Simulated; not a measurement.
# Mn2O2, r2SCAN +U: a self-consistent calculation at fixed positions

Program: an electronic-structure code (development build), plane waves with its own PAW datasets. The cell is a known structure type with other elements put in, at an estimated volume. It was generated, and needn't be a real material.

## Input

Lengths are in Å, energies in eV and positions fractional. Keys for the starting density, mixing and convergence are left out.

```yaml
crystal:
  lattice:
    - [4.48579781, 2.24289891, 2.24289891]
    - [2.24289891, 4.48579781, 2.24289891]
    - [2.24289891, 2.24289891, 4.48579781]
  atoms:
    - { symbol: Mn, position: [0.0, 0.0, 0.0], spin: 5.0 }
    - { symbol: Mn, position: [0.5, 0.5, 0.5], spin: -5.0 }
    - { symbol: O, position: [0.25, 0.25, 0.25] }
    - { symbol: O, position: [0.75, 0.75, 0.75] }
kpoints:
  mp_grid: { grid: [7, 7, 7], shift: [0.0, 0.0, 0.0] }
magnetization:
  spin_polarized: true
scf:
  occupations: { method: fermi_dirac }
hamiltonian:
  pseudopotentials: { kind: paw }
  xc: r2scan
  hubbard:
    projectors: all-electron-ortho-atomic
    sites: [{ species: Mn, l: d, u_eff: 3.33 }]
basis:
  ecutwfc: 500
```

## Result

- Free energy: -8946.4086 eV per cell, -2236.6022 eV per atom (its zero depends on the PAW datasets)
- Energy extrapolated to zero smearing: -8946.4086 eV per cell
- Valence electrons: 42
- k-points at the start of the run: 44
- Spin: collinear
- Total spin moment of the cell: about 0.0 μB

Electrons near each atom are the smooth valence density's integral over a sphere (radii in Å: Mn 1.40, O 0.95). The spheres may overlap, only waves up to 11 Å⁻¹ are summed, and the values aren't ionic charges. The spin moments are the program's own, from other spheres that don't overlap.

| Atom | Electrons | Spin moment, μB |
|---|---|---|
| Mn 1 | 14.07 | 4.32 |
| Mn 2 | 14.07 | -4.32 |
| O 3 | 5.72 | 0.00 |
| O 4 | 5.72 | 0.00 |

Long-wave Fourier components of the smooth valence density, as its integral over the cell times exp(-iG·r), in electrons:

| h k l | d, Å | Re | Im |
|---|---|---|---|
| 2 2 2 | 2.590 | 10.7 | 0.00 |
| 1 0 1 | 2.590 | 10.7 | 0.00 |
| 1 1 0 | 2.590 | 10.7 | 0.00 |
| 0 1 1 | 2.590 | 10.7 | 0.00 |
| 2 1 1 | 2.243 | 24.0 | 0.00 |
| 1 1 2 | 2.243 | 24.0 | 0.00 |
| 1 2 1 | 2.243 | 24.0 | 0.00 |
| 3 3 2 | 1.586 | 15.6 | 0.00 |
| 2 3 3 | 1.586 | 15.6 | 0.00 |
| 3 2 3 | 1.586 | 15.6 | 0.00 |
| 0 1 -1 | 1.586 | 15.6 | 0.00 |
| 1 0 -1 | 1.586 | 15.6 | 0.00 |
| 1 -1 0 | 1.586 | 15.6 | 0.00 |
| 3 3 4 | 1.353 | 6.24 | 0.00 |

This state isn't known to be the ground state.
